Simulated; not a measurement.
# CdAs2F6, PBE: a self-consistent calculation at fixed positions

Program: an electronic-structure code (development build), plane waves with its own PAW datasets. The cell is a known structure type with other elements put in, at an estimated volume. It was generated, and needn't be a real material.

## Input

Lengths are in Å, energies in eV and positions fractional. Keys for the starting density, mixing and convergence are left out.

```yaml
crystal:
  lattice:
    - [5.081304, 0.0, 0.0]
    - [-2.540652, 4.40054, 0.0]
    - [0.0, 0.0, 5.122464]
  atoms:
    - { symbol: Cd, position: [0.0, 0.0, 0.0] }
    - { symbol: As, position: [0.33333, 0.66667, 0.5] }
    - { symbol: As, position: [0.66667, 0.33333, 0.5] }
    - { symbol: F, position: [0.6243, 0.0, 0.2913] }
    - { symbol: F, position: [0.0, 0.6243, 0.2913] }
    - { symbol: F, position: [0.3757, 0.3757, 0.2913] }
    - { symbol: F, position: [0.0, 0.3757, 0.7087] }
    - { symbol: F, position: [0.3757, 0.0, 0.7087] }
    - { symbol: F, position: [0.6243, 0.6243, 0.7087] }
kpoints:
  mp_grid: { grid: [4, 4, 4], shift: [0.0, 0.0, 0.0] }
magnetization:
  spin_polarized: false
scf:
  occupations: { method: cold, width: 0.017 }
  lower_state_search: "off"
hamiltonian:
  pseudopotentials: { kind: paw }
  xc: pbe
total_charge: 1
basis:
  ecutwfc: 420
```

## Result

- Free energy: -22819.1200 eV per cell, -2535.4578 eV per atom (its zero depends on the PAW datasets)
- Energy extrapolated to zero smearing: -22819.1202 eV per cell
- Valence electrons: 91
- k-points at the start of the run: 13
- Spin: not polarised

Electrons near each atom are the smooth valence density's integral over a sphere (radii in Å: Cd 1.40, As 1.40, F 0.96). The spheres may overlap, only waves up to 11 Å⁻¹ are summed, and the values aren't ionic charges.

| Atom | Electrons |
|---|---|
| Cd 1 | 18.49 |
| As 2 | 14.97 |
| As 3 | 14.97 |
| F 4 | 6.77 |
| F 5 | 6.77 |
| F 6 | 6.77 |
| F 7 | 6.77 |
| F 8 | 6.77 |
| F 9 | 6.77 |

Long-wave Fourier components of the smooth valence density, as its integral over the cell times exp(-iG·r), in electrons:

| h k l | d, Å | Re | Im |
|---|---|---|---|
| 0 0 1 | 5.122 | -17.7 | 0.00 |
| 0 1 0 | 4.401 | -0.86 | 0.00 |
| 1 0 0 | 4.401 | -0.86 | 0.00 |
| 1 -1 0 | 4.401 | -0.86 | 0.00 |
| 0 1 1 | 3.338 | 26.1 | 0.00 |
| 0 1 -1 | 3.338 | 26.1 | 0.00 |
| 1 0 1 | 3.338 | 26.1 | 0.00 |
| 1 0 -1 | 3.338 | 26.1 | 0.00 |
| 1 -1 1 | 3.338 | 26.1 | 0.00 |
| 1 -1 -1 | 3.338 | 26.1 | 0.00 |
| 0 0 2 | 2.561 | 4.16 | 0.00 |
| 1 1 0 | 2.541 | 15.7 | 0.00 |
| 1 -2 0 | 2.541 | 15.7 | 0.00 |
| 2 -1 0 | 2.541 | 15.7 | 0.00 |

This state isn't known to be the ground state.
